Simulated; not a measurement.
# S2CuNa, a composed functional: a self-consistent calculation at fixed positions

Program: an electronic-structure code (development build), plane waves with its own PAW datasets. The cell is a known structure type with other elements put in, then strained and with its atoms displaced. It was generated, and needn't be a real material.

## Input

Lengths are in Å, energies in eV and positions fractional. Keys for the starting density, mixing and convergence are left out.

```yaml
crystal:
  lattice:
    - [3.672939, 0.003696, -0.005298]
    - [-1.833269, 3.170518, -0.002908]
    - [-1.844436, 1.044666, 6.210814]
  atoms:
    - { symbol: S, position: [0.302643, 0.783622, 0.800264] }
    - { symbol: S, position: [0.721772, 0.322176, 0.220661] }
    - { symbol: Cu, position: [0.055943, 0.103195, 0.021878], spin: 1.0 }
    - { symbol: Na, position: [0.478836, 0.422083, 0.535395] }
kpoints:
  mp_grid: { grid: [6, 6, 3], shift: [0, 0, 0] }
magnetization:
  spin_polarized: true
scf:
  occupations: { method: fermi_dirac }
hamiltonian:
  pseudopotentials: { kind: paw }
  xc:
    exchange: pbe
    correlation: pbe
    exx: { coeff: 0.218, omega: 0.321 }
basis:
  ecutwfc: 420
```

## Result

- Free energy: -9916.5672 eV per cell, -2479.1418 eV per atom (its zero depends on the PAW datasets)
- Energy extrapolated to zero smearing: -9916.5489 eV per cell
- Valence electrons: 40
- k-points at the start of the run: 56
- Spin: collinear
- Total spin moment of the cell: about 2.0 μB

Electrons near each atom are the smooth valence density's integral over a sphere (radii in Å: S 1.32, Cu 1.40, Na 1.40). The spheres may overlap, only waves up to 11 Å⁻¹ are summed, and the values aren't ionic charges. The spin moments are the program's own, from other spheres that don't overlap.

| Atom | Electrons | Spin moment, μB |
|---|---|---|
| S 1 | 5.28 | 0.48 |
| S 2 | 5.27 | 0.46 |
| Cu 3 | 18.47 | 0.58 |
| Na 4 | 8.42 | 0.02 |

Long-wave Fourier components of the smooth valence density, as its integral over the cell times exp(-iG·r), in electrons:

| h k l | d, Å | Re | Im |
|---|---|---|---|
| 0 0 1 | 6.210 | 12.0 | -0.77 |
| 1 0 0 | 3.134 | 5.74 | -5.89 |
| 1 -1 -1 | 3.131 | 7.36 | 7.37 |
| 0 1 0 | 3.129 | 5.16 | -11.9 |
| 0 0 2 | 3.105 | 15.4 | -6.26 |
| 1 0 -1 | 3.015 | 15.1 | -0.71 |
| 1 -1 0 | 3.005 | 15.4 | 0.65 |
| 0 1 1 | 3.000 | 11.8 | -6.47 |
| 0 1 -1 | 2.626 | 20.2 | -3.54 |
| 1 -1 -2 | 2.625 | 21.3 | 9.40 |
| 1 0 1 | 2.622 | 21.7 | -7.45 |
| 1 0 -2 | 2.425 | 7.15 | -4.34 |
| 1 -1 1 | 2.416 | 5.93 | 5.00 |
| 0 1 2 | 2.411 | 0.74 | -10.1 |

This state isn't known to be the ground state.
